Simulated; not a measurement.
# NiO6Ba2Sr, r2SCAN +U: a self-consistent calculation at fixed positions

Program: an electronic-structure code (development build), plane waves with its own PAW datasets. The cell is a known structure type with other elements put in, then strained and with its atoms displaced. It was generated, and needn't be a real material.

## Input

Lengths are in Å, energies in eV and positions fractional. Keys for the starting density, mixing and convergence are left out.

```yaml
crystal:
  lattice:
    - [6.13631, 0.037807, 0.055779]
    - [3.056425, 5.170888, 0.166725]
    - [3.080202, 1.850749, 4.870387]
  atoms:
    - { symbol: Ni, position: [0.502291, 0.486974, 0.51835] }
    - { symbol: O, position: [0.712715, 0.715473, 0.268915] }
    - { symbol: O, position: [0.25577, 0.74935, 0.722623] }
    - { symbol: O, position: [0.717798, 0.255211, 0.727133] }
    - { symbol: O, position: [0.262128, 0.265466, 0.764526] }
    - { symbol: O, position: [0.275606, 0.717478, 0.274541] }
    - { symbol: O, position: [0.731786, 0.290614, 0.241439] }
    - { symbol: Ba, position: [0.246212, 0.253403, 0.264307] }
    - { symbol: Ba, position: [0.74574, 0.748156, 0.743931] }
    - { symbol: Sr, position: [0.006456, 0.984027, 0.022514] }
kpoints:
  mp_grid: { grid: [4, 4, 4], shift: [0.0, 0.0, 0.0] }
magnetization:
  spin_polarized: false
scf:
  occupations: { method: fermi_dirac }
  lower_state_search: "off"
hamiltonian:
  pseudopotentials: { kind: paw }
  xc: r2scan
  hubbard:
    projectors: all-electron-ortho-atomic
    sites: [{ species: Ni, l: d, u: 6.35, j: 0.93 }]
basis:
  ecutwfc: 500
```

## Result

- Free energy: -24741.1883 eV per cell, -2474.1188 eV per atom (its zero depends on the PAW datasets)
- Energy extrapolated to zero smearing: -24741.0189 eV per cell
- Valence electrons: 84
- k-points at the start of the run: 36
- Spin: not polarised

Electrons near each atom are the smooth valence density's integral over a sphere (radii in Å: Ni 1.38, O 0.95, Ba 1.40, Sr 1.40). The spheres may overlap, only waves up to 11 Å⁻¹ are summed, and the values aren't ionic charges.

| Atom | Electrons |
|---|---|
| Ni 1 | 18.62 |
| O 2 | 5.58 |
| O 3 | 5.55 |
| O 4 | 5.60 |
| O 5 | 5.57 |
| O 6 | 5.57 |
| O 7 | 5.55 |
| Ba 8 | 7.34 |
| Ba 9 | 7.34 |
| Sr 10 | 8.44 |

Eigenvalues of the Hubbard occupation matrices (for one spin):

- Ni 1 3d: 0.52 0.54 0.99 1.00 1.00

Long-wave Fourier components of the smooth valence density, as its integral over the cell times exp(-iG·r), in electrons:

| h k l | d, Å | Re | Im |
|---|---|---|---|
| 1 1 1 | 5.015 | -14.4 | -0.23 |
| 1 0 0 | 4.966 | -13.1 | -0.31 |
| 0 0 1 | 4.791 | -11.8 | 0.80 |
| 0 1 0 | 4.770 | -13.2 | -0.61 |
| 0 1 1 | 4.289 | 21.2 | 0.08 |
| 1 0 1 | 4.215 | 21.3 | -1.95 |
| 1 1 0 | 4.182 | 21.6 | 0.01 |
| 2 1 1 | 3.068 | 17.8 | -2.64 |
| 1 1 2 | 3.022 | 16.1 | -6.13 |
| 1 2 1 | 2.999 | 16.8 | 2.26 |
| 1 -1 0 | 2.990 | 16.4 | -2.45 |
| 1 0 -1 | 2.989 | 16.1 | 1.44 |
| 0 1 -1 | 2.879 | 15.0 | -0.48 |
| 1 2 2 | 2.602 | -12.3 | 0.29 |

This state isn't known to be the ground state.
